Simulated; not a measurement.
# Cu2Br2, PBE: a self-consistent calculation at fixed positions

Program: an electronic-structure code (development build), plane waves with its own PAW datasets. The cell is strained, with displaced atoms. It was generated, and needn't be a real material.

## Input

Lengths are in Å, energies in eV and positions fractional. Keys for the starting density, mixing and convergence are left out.

```yaml
crystal:
  lattice:
    - [-3.004312, 0.032871, 2.93085]
    - [3.02579, -0.034763, 2.952327]
    - [-0.067633, 6.074498, -0.001892]
  atoms:
    - { symbol: Cu, position: [0.031147, 0.032092, 0.985388] }
    - { symbol: Cu, position: [0.457127, 0.423366, 0.480455] }
    - { symbol: Br, position: [0.9474, 0.599663, 0.250113] }
    - { symbol: Br, position: [0.53336, 0.036443, 0.716046] }
kpoints:
  mp_grid: { grid: [4, 4, 3], shift: [0.5, 0.5, 0.0] }
magnetization:
  spin_polarized: false
scf:
  occupations: { method: fermi_dirac }
  lower_state_search: "off"
hamiltonian:
  pseudopotentials: { kind: paw }
  xc: pbe
basis:
  ecutwfc: 420
```

## Result

- Free energy: -18817.1677 eV per cell, -4704.2919 eV per atom (its zero depends on the PAW datasets)
- Energy extrapolated to zero smearing: -18817.1674 eV per cell
- Valence electrons: 52
- k-points at the start of the run: 24
- Spin: not polarised

Electrons near each atom are the smooth valence density's integral over a sphere (radii in Å: Cu 1.40, Br 1.40). The spheres may overlap, only waves up to 11 Å⁻¹ are summed, and the values aren't ionic charges.

| Atom | Electrons |
|---|---|
| Cu 1 | 18.16 |
| Cu 2 | 18.39 |
| Br 3 | 6.08 |
| Br 4 | 6.17 |

Long-wave Fourier components of the smooth valence density, as the integral over the cell of the density times exp(-iG·r), in electrons:

| h k l | d, Å | Re | Im |
|---|---|---|---|
| 0 0 1 | 6.073 | -1.14 | -0.67 |
| 0 1 0 | 4.226 | 2.27 | -9.28 |
| 1 0 0 | 4.196 | 0.15 | -5.16 |
| 0 1 -1 | 3.495 | 25.6 | -5.19 |
| 1 0 1 | 3.477 | 30.8 | -2.70 |
| 0 1 1 | 3.443 | 30.1 | 13.5 |
| 1 0 -1 | 3.428 | 30.2 | 4.43 |
| 0 0 2 | 3.037 | 23.1 | 5.01 |
| 1 -1 0 | 3.014 | 24.4 | -5.45 |
| 1 1 0 | 2.942 | 18.9 | 6.24 |
| 1 -1 1 | 2.724 | -1.34 | 1.72 |
| 1 -1 -1 | 2.676 | 2.93 | 4.25 |
| 1 1 -1 | 2.648 | 1.74 | -14.9 |
| 1 1 1 | 2.647 | 4.46 | -14.7 |

This state isn't known to be the ground state.
